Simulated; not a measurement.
# Ta2AgTl, r2SCAN: a self-consistent calculation at fixed positions

Program: an electronic-structure code (development build), plane waves with its own PAW datasets. The cell is a known structure type with other elements put in, then strained and with its atoms displaced. It was generated, and needn't be a real material.

## Input

Lengths are in Å, energies in eV and positions fractional. Keys for the starting density, mixing and convergence are left out.

```yaml
crystal:
  lattice:
    - [-0.054084, 3.50732, 3.504752]
    - [3.36942, -0.096952, 3.547621]
    - [3.380483, 3.561251, -0.108015]
  atoms:
    - { symbol: Ta, position: [0.265465, 0.23947, 0.261546] }
    - { symbol: Ag, position: [0.83578, 0.692312, 0.720462] }
    - { symbol: Ta, position: [0.46333, 0.536093, 0.526243] }
    - { symbol: Tl, position: [0.025819, 0.060447, 0.951799] }
kpoints:
  mp_grid: { grid: [5, 5, 4], shift: [0.5, 0.5, 0.0] }
magnetization:
  spin_polarized: false
scf:
  occupations: { method: fermi_dirac }
  lower_state_search: "off"
hamiltonian:
  pseudopotentials: { kind: paw }
  xc: r2scan
basis:
  ecutwfc: 500
```

## Result

- Free energy: -38947.0503 eV per cell, -9736.7626 eV per atom (its zero depends on the PAW datasets)
- Energy extrapolated to zero smearing: -38946.9821 eV per cell
- Valence electrons: 58
- k-points at the start of the run: 51
- Spin: not polarised

Electrons near each atom are the smooth valence density's integral over a sphere (radii in Å: Ta 1.40, Ag 1.40, Tl 1.40). The spheres may overlap, only waves up to 11 Å⁻¹ are summed, and the values aren't ionic charges.

| Atom | Electrons |
|---|---|
| Ta 1 | 11.02 |
| Ag 2 | 18.18 |
| Ta 3 | 11.01 |
| Tl 4 | 11.44 |

Long-wave Fourier components of the smooth valence density, as its integral over the cell times exp(-iG·r), in electrons:

| h k l | d, Å | Re | Im |
|---|---|---|---|
| 0 0 1 | 4.126 | -3.49 | 10.2 |
| 0 1 0 | 4.108 | -4.90 | 3.96 |
| 1 0 0 | 4.049 | 7.26 | 0.70 |
| 1 1 1 | 3.965 | 1.18 | -7.04 |
| 1 0 1 | 3.580 | -5.04 | 7.92 |
| 1 1 0 | 3.577 | -6.88 | -1.47 |
| 0 1 1 | 3.401 | -4.47 | -10.6 |
| 0 1 -1 | 2.586 | 26.0 | -1.24 |
| 1 0 -1 | 2.489 | 22.7 | -7.75 |
| 1 -1 0 | 2.482 | 21.4 | -5.85 |
| 2 1 1 | 2.479 | 24.2 | -8.18 |
| 1 1 2 | 2.450 | 25.2 | -0.07 |
| 1 2 1 | 2.442 | 23.5 | -1.27 |
| 1 1 -1 | 2.181 | 2.48 | 0.69 |

This state isn't known to be the ground state.
